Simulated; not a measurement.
# Mn2Fe4O8, PBE: a self-consistent calculation at fixed positions

Program: an electronic-structure code (development build), plane waves with its own PAW datasets. The cell is strained, with displaced atoms. It was generated, and needn't be a real material.

## Input

Lengths are in Å, energies in eV and positions fractional. Keys for the starting density, mixing and convergence are left out.

```yaml
crystal:
  lattice:
    - [0.104512, 4.373267, 4.346095]
    - [4.409633, 0.113366, 4.337241]
    - [4.383952, 4.338732, 0.139047]
  atoms:
    - { symbol: Mn, position: [0.988528, 0.04156, 0.982037] }
    - { symbol: Mn, position: [0.239569, 0.18474, 0.257304] }
    - { symbol: Fe, position: [0.609462, 0.601686, 0.642682] }
    - { symbol: Fe, position: [0.123371, 0.646364, 0.604366] }
    - { symbol: Fe, position: [0.621641, 0.609506, 0.142423] }
    - { symbol: Fe, position: [0.580636, 0.149267, 0.615648] }
    - { symbol: O, position: [0.388508, 0.361911, 0.386691] }
    - { symbol: O, position: [0.389171, 0.890293, 0.835229] }
    - { symbol: O, position: [0.413081, 0.39435, 0.818452] }
    - { symbol: O, position: [0.845062, 0.394388, 0.85333] }
    - { symbol: O, position: [0.873832, 0.362718, 0.383518] }
    - { symbol: O, position: [0.881329, 0.888746, 0.864071] }
    - { symbol: O, position: [0.356191, 0.87136, 0.373451] }
    - { symbol: O, position: [0.870983, 0.862816, 0.408613] }
kpoints:
  mp_grid: { grid: [4, 4, 4], shift: [0.0, 0.0, 0.0] }
magnetization:
  spin_polarized: false
scf:
  occupations: { method: fermi_dirac }
  lower_state_search: "off"
hamiltonian:
  pseudopotentials: { kind: paw }
  xc: pbe
basis:
  ecutwfc: 420
```

## Result

- Free energy: -30248.7230 eV per cell, -2160.6231 eV per atom (its zero depends on the PAW datasets)
- Energy extrapolated to zero smearing: -30248.3330 eV per cell
- Valence electrons: 142
- k-points at the start of the run: 36
- Spin: not polarised

Electrons near each atom are the smooth valence density's integral over a sphere (radii in Å: Mn 1.40, Fe 1.40, O 0.95). The spheres may overlap, only waves up to 11 Å⁻¹ are summed, and the values aren't ionic charges.

| Atom | Electrons |
|---|---|
| Mn 1 | 15.07 |
| Mn 2 | 15.81 |
| Fe 3 | 16.26 |
| Fe 4 | 15.78 |
| Fe 5 | 15.44 |
| Fe 6 | 16.18 |
| O 7 | 5.59 |
| O 8 | 5.59 |
| O 9 | 5.68 |
| O 10 | 5.68 |
| O 11 | 5.61 |
| O 12 | 5.53 |
| O 13 | 5.89 |
| O 14 | 5.57 |

Long-wave Fourier components of the smooth valence density, as the integral over the cell of the density times exp(-iG·r), in electrons:

| h k l | d, Å | Re | Im |
|---|---|---|---|
| 1 1 1 | 5.109 | -11.7 | -9.66 |
| 1 0 0 | 4.947 | -10.9 | 5.51 |
| 0 1 0 | 4.932 | -4.53 | 1.93 |
| 0 0 1 | 4.892 | -13.8 | 10.3 |
| 0 1 1 | 4.343 | 2.36 | -5.95 |
| 1 0 1 | 4.297 | 1.89 | 2.37 |
| 1 1 0 | 4.269 | 8.40 | -7.73 |
| 1 2 1 | 3.091 | 17.3 | -0.36 |
| 1 1 2 | 3.081 | 19.6 | 13.6 |
| 2 1 1 | 3.081 | 18.0 | 10.2 |
| 1 -1 0 | 3.028 | 20.9 | -10.8 |
| 1 0 -1 | 3.000 | 21.1 | 8.31 |
| 0 1 -1 | 2.978 | 18.9 | 1.69 |
| 1 2 2 | 2.655 | 31.0 | -20.0 |

This state isn't known to be the ground state. Spin polarisation was switched off, and a magnetic state may lie much lower.
